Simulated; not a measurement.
# MgAsNi2, PBE: a self-consistent calculation at fixed positions

Program: an electronic-structure code (development build), plane waves with its own PAW datasets. The cell is a known structure type with other elements put in, then strained and with its atoms displaced. It was generated, and needn't be a real material.

## Input

Lengths are in Å, energies in eV and positions fractional. Keys for the starting density, mixing and convergence are left out.

```yaml
crystal:
  lattice:
    - [8.8e-05, 3.002157, 3.001521]
    - [3.003064, 0.001084, 3.000525]
    - [3.002755, 3.000851, 0.001394]
  atoms:
    - { symbol: Mg, position: [0.459412, 0.497019, 0.542112] }
    - { symbol: As, position: [0.960633, 0.977274, 0.001479] }
    - { symbol: Ni, position: [0.28211, 0.181723, 0.287288] }
    - { symbol: Ni, position: [0.770468, 0.744304, 0.761635] }
kpoints:
  mp_grid: { grid: [5, 5, 5], shift: [0.0, 0.0, 0.0] }
magnetization:
  spin_polarized: false
scf:
  occupations: { method: fermi_dirac }
  lower_state_search: "off"
hamiltonian:
  pseudopotentials: { kind: paw }
  xc: pbe
basis:
  ecutwfc: 420
```

## Result

- Free energy: -18459.9246 eV per cell, -4614.9812 eV per atom (its zero depends on the PAW datasets)
- Energy extrapolated to zero smearing: -18459.8848 eV per cell
- Valence electrons: 61
- k-points at the start of the run: 63
- Spin: not polarised

Electrons near each atom are the smooth valence density's integral over a sphere (radii in Å: Mg 1.40, As 1.40, Ni 1.38). The spheres may overlap, only waves up to 11 Å⁻¹ are summed, and the values aren't ionic charges.

| Atom | Electrons |
|---|---|
| Mg 1 | 9.40 |
| As 2 | 14.27 |
| Ni 3 | 17.78 |
| Ni 4 | 17.79 |

Long-wave Fourier components of the smooth valence density, as its integral over the cell times exp(-iG·r), in electrons:

| h k l | d, Å | Re | Im |
|---|---|---|---|
| 1 1 1 | 3.467 | 0.25 | 4.18 |
| 1 0 0 | 3.467 | 2.22 | 0.91 |
| 0 1 0 | 3.465 | 8.80 | 2.75 |
| 0 0 1 | 3.465 | 1.31 | 2.24 |
| 0 1 1 | 3.003 | -10.2 | -2.55 |
| 1 0 1 | 3.001 | -8.88 | 10.9 |
| 1 1 0 | 3.000 | -10.8 | 3.98 |
| 1 -1 0 | 2.123 | 33.0 | -6.14 |
| 2 1 1 | 2.123 | 33.1 | 0.45 |
| 1 1 2 | 2.123 | 34.2 | -4.04 |
| 1 2 1 | 2.123 | 33.4 | 6.98 |
| 1 0 -1 | 2.122 | 34.4 | 4.59 |
| 0 1 -1 | 2.121 | 32.7 | 10.8 |
| 1 2 2 | 1.811 | 4.11 | 4.40 |

This state isn't known to be the ground state.
